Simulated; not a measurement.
# TbS2Rb, PBEsol: a self-consistent calculation at fixed positions

Program: an electronic-structure code (development build), plane waves with its own PAW datasets. The cell is a known structure type with other elements put in, then strained and with its atoms displaced. It was generated, and needn't be a real material.

## Input

Lengths are in Å, energies in eV and positions fractional. Keys for the starting density, mixing and convergence are left out.

```yaml
crystal:
  lattice:
    - [2.072355, 3.572773, 0.021025]
    - [-2.103448, 3.590725, -0.023075]
    - [0.093547, -2.390065, 7.811394]
  atoms:
    - { symbol: Tb, position: [0.539909, 0.4814, 0.514347] }
    - { symbol: S, position: [0.305041, 0.182379, 0.704335] }
    - { symbol: S, position: [0.709662, 0.818433, 0.298764] }
    - { symbol: Rb, position: [0.99413, 0.01687, 0.998539] }
kpoints:
  mp_grid: { grid: [5, 5, 3], shift: [0.0, 0.5, 0.0] }
magnetization:
  spin_polarized: false
scf:
  occupations: { method: gaussian, width: 0.0229 }
  lower_state_search: "off"
hamiltonian:
  pseudopotentials: { kind: paw }
  xc: pbesol
basis:
  ecutwfc: 420
```

## Result

- Free energy: -14824.9823 eV per cell, -3706.2456 eV per atom (its zero depends on the PAW datasets)
- Energy extrapolated to zero smearing: -14824.9706 eV per cell
- Valence electrons: 40
- k-points at the start of the run: 38
- Spin: not polarised

Electrons near each atom are the smooth valence density's integral over a sphere (radii in Å: Tb 1.40, S 1.32, Rb 1.40). The spheres may overlap, only waves up to 11 Å⁻¹ are summed, and the values aren't ionic charges.

| Atom | Electrons |
|---|---|
| Tb 1 | 16.77 |
| S 2 | 5.30 |
| S 3 | 5.24 |
| Rb 4 | 7.47 |

Long-wave Fourier components of the smooth valence density, as its integral over the cell times exp(-iG·r), in electrons:

| h k l | d, Å | Re | Im |
|---|---|---|---|
| 0 0 1 | 7.809 | -12.6 | 1.63 |
| 0 0 2 | 3.905 | 12.6 | -2.24 |
| 0 1 0 | 3.568 | -4.96 | -2.08 |
| 1 0 0 | 3.562 | -9.59 | 3.51 |
| 1 1 -1 | 3.541 | -6.75 | 0.14 |
| 0 1 -1 | 3.478 | 10.8 | 2.03 |
| 1 1 0 | 3.425 | 11.0 | -1.72 |
| 1 0 -1 | 3.418 | 12.0 | -1.71 |
| 1 0 1 | 3.088 | 21.2 | -4.10 |
| 1 1 -2 | 3.056 | 20.9 | 0.02 |
| 0 1 1 | 3.054 | 20.1 | -0.14 |
| 0 1 -2 | 2.891 | -6.03 | -3.79 |
| 1 1 1 | 2.845 | -5.01 | 2.12 |
| 1 0 -2 | 2.827 | -3.55 | 0.77 |

This state isn't known to be the ground state.
